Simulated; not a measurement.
# La4Hg2Zn10, PBE: a self-consistent calculation at fixed positions

Program: an electronic-structure code (development build), plane waves with its own PAW datasets. The cell is a known structure type with other elements put in, at an estimated volume. It was generated, and needn't be a real material.

## Input

Lengths are in Å, energies in eV and positions fractional. Keys for the starting density, mixing and convergence are left out.

```yaml
crystal:
  lattice:
    - [4.560812, 0.0, 0.0]
    - [2.280406, -8.429392, 0.0]
    - [0.0, 0.0, -9.183803]
  atoms:
    - { symbol: La, position: [0.7941, 0.4118, 0.75] }
    - { symbol: La, position: [0.2059, 0.5882, 0.25] }
    - { symbol: La, position: [0.0, 0.0, 0.0] }
    - { symbol: La, position: [0.0, 0.0, 0.5] }
    - { symbol: Hg, position: [0.44414, 0.11172, 0.75] }
    - { symbol: Hg, position: [0.55586, 0.88828, 0.25] }
    - { symbol: Zn, position: [0.18537, 0.62926, 0.89151] }
    - { symbol: Zn, position: [0.81463, 0.37074, 0.39151] }
    - { symbol: Zn, position: [0.81463, 0.37074, 0.10849] }
    - { symbol: Zn, position: [0.18537, 0.62926, 0.60849] }
    - { symbol: Zn, position: [0.34295, 0.3141, 0.98612] }
    - { symbol: Zn, position: [0.65705, 0.6859, 0.48612] }
    - { symbol: Zn, position: [0.65705, 0.6859, 0.01388] }
    - { symbol: Zn, position: [0.34295, 0.3141, 0.51388] }
    - { symbol: Zn, position: [0.60411, 0.79178, 0.75] }
    - { symbol: Zn, position: [0.39589, 0.20822, 0.25] }
kpoints:
  mp_grid: { grid: [4, 2, 2], shift: [0.0, 0.0, 0.0] }
magnetization:
  spin_polarized: false
scf:
  occupations: { method: fermi_dirac }
  lower_state_search: "off"
hamiltonian:
  pseudopotentials: { kind: paw }
  xc: pbe
basis:
  ecutwfc: 420
```

## Result

- Free energy: -85823.5413 eV per cell, -5363.9713 eV per atom (its zero depends on the PAW datasets)
- Energy extrapolated to zero smearing: -85823.3390 eV per cell
- Valence electrons: 204
- k-points at the start of the run: 12
- Spin: not polarised

Electrons near each atom are the smooth valence density's integral over a sphere (radii in Å: La 1.40, Hg 1.40, Zn 1.40). The spheres may overlap, only waves up to 11 Å⁻¹ are summed, and the values aren't ionic charges.

| Atom | Electrons |
|---|---|
| La 1 | 8.20 |
| La 2 | 8.20 |
| La 3 | 8.12 |
| La 4 | 8.12 |
| Hg 5 | 18.70 |
| Hg 6 | 18.70 |
| Zn 7 | 11.32 |
| Zn 8 | 11.32 |
| Zn 9 | 11.32 |
| Zn 10 | 11.32 |
| Zn 11 | 11.35 |
| Zn 12 | 11.35 |
| Zn 13 | 11.35 |
| Zn 14 | 11.35 |
| Zn 15 | 11.23 |
| Zn 16 | 11.23 |

Long-wave Fourier components of the smooth valence density, as its integral over the cell times exp(-iG·r), in electrons:

| h k l | d, Å | Re | Im |
|---|---|---|---|
| 0 1 0 | 8.429 | -11.9 | 0.00 |
| 0 1 1 | 6.210 | -5.70 | 0.00 |
| 0 1 -1 | 6.210 | 5.70 | 0.00 |
| 0 0 2 | 4.592 | -4.38 | 0.00 |
| 1 0 0 | 4.403 | -35.4 | 0.00 |
| 1 1 0 | 4.403 | -35.4 | 0.00 |
| 0 2 0 | 4.215 | -23.2 | 0.00 |
| 0 1 2 | 4.032 | -26.6 | 0.00 |
| 0 1 -2 | 4.032 | -26.6 | 0.00 |
| 1 0 1 | 3.970 | 12.5 | 0.00 |
| 1 0 -1 | 3.970 | -12.5 | 0.00 |
| 1 1 1 | 3.970 | -12.5 | 0.00 |
| 1 1 -1 | 3.970 | 12.5 | 0.00 |
| 0 2 1 | 3.831 | 31.1 | 0.00 |

This state isn't known to be the ground state.
